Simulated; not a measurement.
# Li2Be2Si2O6, r2SCAN: a self-consistent calculation at fixed positions

Program: an electronic-structure code (development build), plane waves with its own PAW datasets. The cell is a known structure type with other elements put in, at an estimated volume. It was generated, and needn't be a real material.

## Input

Lengths are in Å, energies in eV and positions fractional. Keys for the starting density, mixing and convergence are left out.

```yaml
crystal:
  lattice:
    - [4.847321, 0.0, 0.0]
    - [2.379012, 4.29538, 0.0]
    - [1.907462, 1.563109, 5.662249]
  atoms:
    - { symbol: Li, position: [0.7419, 0.1288, 0.1632] }
    - { symbol: Li, position: [0.2581, 0.8712, 0.8368] }
    - { symbol: Be, position: [0.3572, 0.7275, 0.3424] }
    - { symbol: Be, position: [0.6428, 0.2725, 0.6576] }
    - { symbol: Si, position: [0.0705, 0.403, 0.2692] }
    - { symbol: Si, position: [0.9295, 0.597, 0.7308] }
    - { symbol: O, position: [0.1246, 0.688, 0.20826] }
    - { symbol: O, position: [0.8754, 0.312, 0.79174] }
    - { symbol: O, position: [0.3294, 0.0983, 0.2598] }
    - { symbol: O, position: [0.6706, 0.9017, 0.7402] }
    - { symbol: O, position: [0.2565, 0.5768, 0.66029] }
    - { symbol: O, position: [0.7435, 0.4232, 0.33971] }
kpoints:
  mp_grid: { grid: [4, 4, 3], shift: [0.0, 0.0, 0.5] }
magnetization:
  spin_polarized: false
scf:
  occupations: { method: fermi_dirac }
  lower_state_search: "off"
hamiltonian:
  pseudopotentials: { kind: paw }
  xc: r2scan
basis:
  ecutwfc: 500
```

## Result

- Free energy: -5293.1331 eV per cell, -441.0944 eV per atom (its zero depends on the PAW datasets)
- Energy extrapolated to zero smearing: -5293.1022 eV per cell
- Valence electrons: 54
- k-points at the start of the run: 26
- Spin: not polarised

Electrons near each atom are the smooth valence density's integral over a sphere (radii in Å: Li 1.40, Be 1.31, Si 1.40, O 0.95). The spheres may overlap, only waves up to 11 Å⁻¹ are summed, and the values aren't ionic charges.

| Atom | Electrons |
|---|---|
| Li 1 | 3.19 |
| Li 2 | 3.19 |
| Be 3 | 3.42 |
| Be 4 | 3.42 |
| Si 5 | 9.20 |
| Si 6 | 9.20 |
| O 7 | 6.05 |
| O 8 | 6.05 |
| O 9 | 6.07 |
| O 10 | 6.07 |
| O 11 | 6.05 |
| O 12 | 6.05 |

Long-wave Fourier components of the smooth valence density, as its integral over the cell times exp(-iG·r), in electrons:

| h k l | d, Å | Re | Im |
|---|---|---|---|
| 0 0 1 | 5.662 | -3.14 | 0.00 |
| 1 0 0 | 4.186 | 4.24 | 0.00 |
| 0 1 0 | 4.141 | -5.13 | 0.00 |
| 1 1 1 | 4.011 | -1.62 | 0.00 |
| 0 1 1 | 3.869 | 1.16 | 0.00 |
| 1 1 0 | 3.861 | 0.52 | 0.00 |
| 1 0 1 | 3.655 | -3.40 | 0.00 |
| 1 0 -1 | 3.136 | 7.44 | 0.00 |
| 0 1 -1 | 2.985 | 7.78 | 0.00 |
| 1 1 2 | 2.891 | 17.5 | 0.00 |
| 0 0 2 | 2.831 | -23.5 | 0.00 |
| 1 1 -1 | 2.728 | 0.76 | 0.00 |
| 0 1 2 | 2.695 | 4.39 | 0.00 |
| 1 0 2 | 2.540 | -7.41 | 0.00 |

This state isn't known to be the ground state.
